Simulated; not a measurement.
# BaEu2CoO5, a composed functional: a self-consistent calculation at fixed positions

Program: an electronic-structure code (development build), plane waves with its own PAW datasets. The cell is a known structure type with other elements put in, then strained and with its atoms displaced. It was generated, and needn't be a real material.

## Input

Lengths are in Å, energies in eV and positions fractional. Keys for the starting density, mixing and convergence are left out.

```yaml
crystal:
  lattice:
    - [0.050249, 5.780365, 0.024953]
    - [3.730849, 0.032631, -0.060414]
    - [1.982021, 2.881964, -5.772121]
  atoms:
    - { symbol: Ba, position: [0.02051, 0.997474, 0.978818] }
    - { symbol: Eu, position: [0.725535, 0.160281, 0.588035] }
    - { symbol: Eu, position: [0.281037, 0.78607, 0.417059] }
    - { symbol: Co, position: [0.476069, 0.489873, 0.020821] }
    - { symbol: O, position: [0.120641, 0.372866, 0.268022] }
    - { symbol: O, position: [0.584634, 0.357281, 0.324816] }
    - { symbol: O, position: [0.860169, 0.682003, 0.69834] }
    - { symbol: O, position: [0.391885, 0.649463, 0.690777] }
    - { symbol: O, position: [0.499221, 0.994995, 0.010021] }
kpoints:
  mp_grid: { grid: [4, 5, 3], shift: [0.0, 0.0, 0.5] }
magnetization:
  spin_polarized: false
scf:
  occupations: { method: fermi_dirac }
hamiltonian:
  pseudopotentials: { kind: paw }
  xc: { exchange: r2scan, correlation: pbe }
basis:
  ecutwfc: 500
```

## Result

- Free energy: -31493.0724 eV per cell, -3499.2303 eV per atom (its zero depends on the PAW datasets)
- Energy extrapolated to zero smearing: -31492.9929 eV per cell
- Valence electrons: 91
- k-points at the start of the run: 31
- Spin: not polarised

Electrons near each atom are the smooth valence density's integral over a sphere (radii in Å: Ba 1.40, Eu 1.40, Co 1.39, O 0.95). The spheres may overlap, only waves up to 11 Å⁻¹ are summed, and the values aren't ionic charges.

| Atom | Electrons |
|---|---|
| Ba 1 | 7.38 |
| Eu 2 | 15.07 |
| Eu 3 | 14.94 |
| Co 4 | 17.17 |
| O 5 | 5.74 |
| O 6 | 5.70 |
| O 7 | 5.81 |
| O 8 | 5.72 |
| O 9 | 5.83 |

Long-wave Fourier components of the smooth valence density, as its integral over the cell times exp(-iG·r), in electrons:

| h k l | d, Å | Re | Im |
|---|---|---|---|
| 0 0 1 | 5.752 | -3.23 | -1.09 |
| 1 0 0 | 5.183 | -20.3 | -3.27 |
| 1 0 1 | 5.146 | -23.5 | -0.97 |
| 0 1 1 | 3.581 | -12.6 | 2.70 |
| 0 1 0 | 3.514 | -7.35 | 1.89 |
| 1 0 -1 | 3.209 | 3.49 | -5.44 |
| 1 0 2 | 3.182 | 0.50 | 0.89 |
| 1 1 1 | 3.159 | -8.65 | -1.36 |
| 1 -1 0 | 3.108 | -5.07 | 4.81 |
| 2 0 1 | 2.890 | 20.5 | -2.40 |
| 0 0 2 | 2.876 | 14.3 | -4.31 |
| 1 1 2 | 2.795 | 27.2 | 3.25 |
| 1 -1 -1 | 2.772 | 26.1 | -1.18 |
| 1 1 0 | 2.743 | 24.7 | 5.68 |

This state isn't known to be the ground state.
